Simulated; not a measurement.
# Se8Lu4Cd2, a composed functional: a self-consistent calculation at fixed positions

Program: an electronic-structure code (development build), plane waves with its own PAW datasets. The cell is a known structure type with other elements put in, at an estimated volume. It was generated, and needn't be a real material.

## Input

Lengths are in Å, energies in eV and positions fractional. Keys for the starting density, mixing and convergence are left out.

```yaml
crystal:
  lattice:
    - [0.0, 5.708769, 5.708769]
    - [5.708769, 0.0, 5.708769]
    - [5.708769, 5.708769, 0.0]
  atoms:
    - { symbol: Se, position: [0.378, 0.378, 0.378] }
    - { symbol: Se, position: [0.384, 0.872, 0.872] }
    - { symbol: Se, position: [0.378, 0.378, 0.866] }
    - { symbol: Se, position: [0.872, 0.384, 0.872] }
    - { symbol: Se, position: [0.866, 0.378, 0.378] }
    - { symbol: Se, position: [0.872, 0.872, 0.872] }
    - { symbol: Se, position: [0.378, 0.866, 0.378] }
    - { symbol: Se, position: [0.872, 0.872, 0.384] }
    - { symbol: Lu, position: [0.625, 0.625, 0.625] }
    - { symbol: Lu, position: [0.125, 0.625, 0.625] }
    - { symbol: Lu, position: [0.625, 0.625, 0.125] }
    - { symbol: Lu, position: [0.625, 0.125, 0.625] }
    - { symbol: Cd, position: [0.0, 0.0, 0.0] }
    - { symbol: Cd, position: [0.25, 0.25, 0.25] }
kpoints:
  mp_grid: { grid: [3, 3, 3], shift: [0.0, 0.0, 0.0] }
magnetization:
  spin_polarized: false
scf:
  occupations: { method: fermi_dirac }
  lower_state_search: "off"
hamiltonian:
  pseudopotentials: { kind: paw }
  xc: { exchange: { rpw86: 0.31, rpbe: 0.69 }, correlation: pbesol }
basis:
  ecutwfc: 420
```

## Result

- Free energy: -119615.0359 eV per cell, -8543.9311 eV per atom (its zero depends on the PAW datasets)
- Energy extrapolated to zero smearing: -119615.0332 eV per cell
- Valence electrons: 268
- k-points at the start of the run: 4
- Spin: not polarised

Electrons near each atom are the smooth valence density's integral over a sphere (radii in Å: Se 1.40, Lu 1.40, Cd 1.40). The spheres may overlap, only waves up to 11 Å⁻¹ are summed, and the values aren't ionic charges.

| Atom | Electrons |
|---|---|
| Se 1 | 15.18 |
| Se 2 | 15.18 |
| Se 3 | 15.18 |
| Se 4 | 15.18 |
| Se 5 | 15.18 |
| Se 6 | 15.18 |
| Se 7 | 15.18 |
| Se 8 | 15.18 |
| Lu 9 | 22.75 |
| Lu 10 | 22.75 |
| Lu 11 | 22.75 |
| Lu 12 | 22.75 |
| Cd 13 | 18.89 |
| Cd 14 | 18.89 |

Long-wave Fourier components of the smooth valence density, as its integral over the cell times exp(-iG·r), in electrons:

| h k l | d, Å | Re | Im |
|---|---|---|---|
| 1 1 1 | 6.592 | -16.2 | -16.2 |
| 0 0 1 | 6.592 | -16.2 | 16.2 |
| 0 1 0 | 6.592 | -16.2 | 16.2 |
| 1 0 0 | 6.592 | -16.2 | 16.2 |
| 1 1 2 | 4.037 | 31.4 | 0.00 |
| 1 2 1 | 4.037 | 31.4 | 0.00 |
| 1 -1 0 | 4.037 | 31.4 | 0.00 |
| 2 1 1 | 4.037 | 31.4 | 0.00 |
| 0 1 -1 | 4.037 | 31.4 | 0.00 |
| 1 0 -1 | 4.037 | 31.4 | 0.00 |
| 1 -1 1 | 3.442 | 40.0 | -40.0 |
| 1 -1 -1 | 3.442 | 40.0 | 40.0 |
| 2 2 1 | 3.442 | 40.0 | -40.0 |
| 0 1 2 | 3.442 | 40.0 | 40.0 |

This state isn't known to be the ground state.
